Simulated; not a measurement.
# Te20Hf4, PBE: a self-consistent calculation at fixed positions

Program: an electronic-structure code (development build), plane waves with its own PAW datasets. The cell is a slab in vacuum. It was generated, and needn't be a real material.

## Input

Lengths are in Å, energies in eV and positions fractional. Keys for the starting density, mixing and convergence are left out.

```yaml
crystal:
  lattice:
    - [9.572309, 0.0, 0.0]
    - [-0.941413, 13.527962, 0.0]
    - [0.0, 0.0, 22.53717599]
  atoms:
    - { symbol: Te, position: [0.809435, 0.747702, 0.42868118] }
    - { symbol: Te, position: [0.069746, 0.725725, 0.55797193] }
    - { symbol: Te, position: [0.460043, 0.245749, 0.43132846] }
    - { symbol: Te, position: [0.740728, 0.221119, 0.56905232] }
    - { symbol: Te, position: [0.598956, 0.568809, 0.37715462] }
    - { symbol: Te, position: [0.884377, 0.546352, 0.51046828] }
    - { symbol: Te, position: [0.660923, 0.053595, 0.47550188] }
    - { symbol: Te, position: [0.918587, 0.030319, 0.62284538] }
    - { symbol: Te, position: [0.660978, 0.412992, 0.4742926] }
    - { symbol: Te, position: [0.934658, 0.390504, 0.622783] }
    - { symbol: Te, position: [0.618607, 0.937192, 0.38254666] }
    - { symbol: Te, position: [0.883933, 0.909463, 0.51196022] }
    - { symbol: Hf, position: [0.488053, 0.737706, 0.4190024] }
    - { symbol: Hf, position: [0.764405, 0.7223, 0.5504024] }
    - { symbol: Hf, position: [0.790613, 0.238362, 0.43639301] }
    - { symbol: Hf, position: [0.044146, 0.213469, 0.56810816] }
    - { symbol: Te, position: [0.215411, 0.84585, 0.39801775] }
    - { symbol: Te, position: [0.500783, 0.830814, 0.540504] }
    - { symbol: Te, position: [0.049422, 0.334898, 0.46061886] }
    - { symbol: Te, position: [0.325986, 0.315533, 0.59230607] }
    - { symbol: Te, position: [0.035613, 0.13965, 0.45799886] }
    - { symbol: Te, position: [0.318717, 0.110512, 0.58965164] }
    - { symbol: Te, position: [0.210007, 0.646419, 0.39577594] }
    - { symbol: Te, position: [0.486442, 0.636994, 0.53238344] }
kpoints:
  mp_grid: { grid: [2, 2, 1], shift: [0.0, 0.0, 0.0] }
magnetization:
  spin_polarized: false
scf:
  occupations: { method: gaussian, width: 0.0707 }
  lower_state_search: "off"
hamiltonian:
  pseudopotentials: { kind: paw }
  xc: pbe
efield:
  axis: 3
  dipole_correction: true
  amplitude: -0.127
basis:
  ecutwfc: 420
```

## Result

- Free energy: -202485.3984 eV per cell, -8436.8916 eV per atom (its zero depends on the PAW datasets)
- Energy extrapolated to zero smearing: -202485.3681 eV per cell
- Valence electrons: 424
- k-points at the start of the run: 4
- Spin: not polarised

Electrons near each atom are the smooth valence density's integral over a sphere (radii in Å: Te 1.40, Hf 1.40). The spheres may overlap, only waves up to 11 Å⁻¹ are summed, and the values aren't ionic charges.

| Atom | Electrons |
|---|---|
| Te 1 | 14.08 |
| Te 2 | 14.00 |
| Te 3 | 13.97 |
| Te 4 | 14.02 |
| Te 5 | 14.07 |
| Te 6 | 14.05 |
| Te 7 | 14.11 |
| Te 8 | 14.03 |
| Te 9 | 14.04 |
| Te 10 | 13.99 |
| Te 11 | 14.10 |
| Te 12 | 14.04 |
| Hf 13 | 23.86 |
| Hf 14 | 23.94 |
| Hf 15 | 23.91 |
| Hf 16 | 23.93 |
| Te 17 | 14.02 |
| Te 18 | 14.14 |
| Te 19 | 14.19 |
| Te 20 | 14.02 |
| Te 21 | 14.26 |
| Te 22 | 14.00 |
| Te 23 | 14.06 |
| Te 24 | 14.19 |

Long-wave Fourier components of the smooth valence density, as its integral over the cell times exp(-iG·r), in electrons:

| h k l | d, Å | Re | Im |
|---|---|---|---|
| 0 0 1 | 22.537 | -373 | -10.0 |
| 0 1 0 | 13.528 | 9.55 | 0.63 |
| 0 1 1 | 11.599 | 28.7 | 6.51 |
| 0 1 -1 | 11.599 | -44.1 | -6.50 |
| 0 0 2 | 11.269 | 245 | 15.3 |
| 1 0 0 | 9.549 | 14.1 | 70.8 |
| 1 0 1 | 8.793 | -8.27 | -25.8 |
| 1 0 -1 | 8.793 | -19.1 | -109 |
| 0 1 2 | 8.658 | -46.0 | -10.4 |
| 0 1 -2 | 8.658 | 51.7 | 8.07 |
| 1 -1 0 | 8.070 | 12.1 | 52.5 |
| 1 -1 1 | 7.597 | -6.07 | -24.2 |
| 1 -1 -1 | 7.597 | -17.5 | -65.7 |
| 1 1 0 | 7.558 | 3.19 | -52.3 |

This state isn't known to be the ground state.
